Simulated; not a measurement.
# F6NaMnK2, a composed functional: a self-consistent calculation at fixed positions

Program: an electronic-structure code (development build), plane waves with its own PAW datasets. The cell is a known structure type with other elements put in, at an estimated volume. It was generated, and needn't be a real material.

## Input

Lengths are in Å, energies in eV and positions fractional. Keys for the starting density, mixing and convergence are left out.

```yaml
crystal:
  lattice:
    - [0.0, 4.241978, 4.241978]
    - [4.241978, 0.0, 4.241978]
    - [4.241978, 4.241978, 0.0]
  atoms:
    - { symbol: F, position: [0.785, 0.215, 0.215] }
    - { symbol: F, position: [0.215, 0.785, 0.215] }
    - { symbol: F, position: [0.215, 0.785, 0.785] }
    - { symbol: F, position: [0.785, 0.215, 0.785] }
    - { symbol: F, position: [0.215, 0.215, 0.785] }
    - { symbol: F, position: [0.785, 0.785, 0.215] }
    - { symbol: Na, position: [0.5, 0.5, 0.5] }
    - { symbol: Mn, position: [0.0, 0.0, 0.0] }
    - { symbol: K, position: [0.25, 0.25, 0.25] }
    - { symbol: K, position: [0.75, 0.75, 0.75] }
kpoints:
  mp_grid: { grid: [2, 2, 2], shift: [0, 0, 0] }
magnetization:
  spin_polarized: false
scf:
  occupations: { method: fermi_dirac, width: 0.0329 }
hamiltonian:
  pseudopotentials: { kind: paw }
  xc:
    exchange: pbe
    correlation: pbe
    exx: [{ coeff: 0.214, omega: 1.158 }, { coeff: 0.132 }]
basis:
  ecutwfc: 420
```

## Result

The hybrid ran on the mesh above. Its free energy and density were then corrected to a 4×4×4 mesh, by adding the change that a PBE run showed between the two meshes.

- Free energy: -13317.7230 eV per cell, -1331.7723 eV per atom (its zero depends on the PAW datasets)
- Valence electrons: 84
- k-points at the start of the run: 3
- Spin: not polarised

Electrons near each atom are the smooth valence density's integral over a sphere (radii in Å: F 0.96, Na 1.40, Mn 1.40, K 1.40). The spheres may overlap, only waves up to 11 Å⁻¹ are summed, and the values aren't ionic charges.

| Atom | Electrons |
|---|---|
| F 1 | 6.77 |
| F 2 | 6.77 |
| F 3 | 6.77 |
| F 4 | 6.77 |
| F 5 | 6.77 |
| F 6 | 6.77 |
| Na 7 | 8.24 |
| Mn 8 | 16.57 |
| K 9 | 7.80 |
| K 10 | 7.80 |

Long-wave Fourier components of the smooth valence density, as the integral over the cell of the density times exp(-iG·r), in electrons:

| h k l | d, Å | Re | Im |
|---|---|---|---|
| 0 0 1 | 4.898 | 13.4 | 0.00 |
| 0 1 0 | 4.898 | 13.4 | 0.00 |
| 1 0 0 | 4.898 | 13.4 | 0.00 |
| 1 1 1 | 4.898 | 13.4 | 0.00 |
| 0 1 1 | 4.242 | 20.4 | 0.00 |
| 1 0 1 | 4.242 | 20.4 | 0.00 |
| 1 1 0 | 4.242 | 20.4 | 0.00 |
| 0 1 -1 | 2.999 | 18.0 | 0.00 |
| 1 0 -1 | 2.999 | 18.0 | 0.00 |
| 1 1 2 | 2.999 | 18.0 | 0.00 |
| 1 2 1 | 2.999 | 18.0 | 0.00 |
| 1 -1 0 | 2.999 | 18.0 | 0.00 |
| 2 1 1 | 2.999 | 18.0 | 0.00 |
| 0 1 2 | 2.558 | 1.23 | 0.00 |

This state isn't known to be the ground state. Spin polarisation was switched off, and a magnetic state may lie much lower.
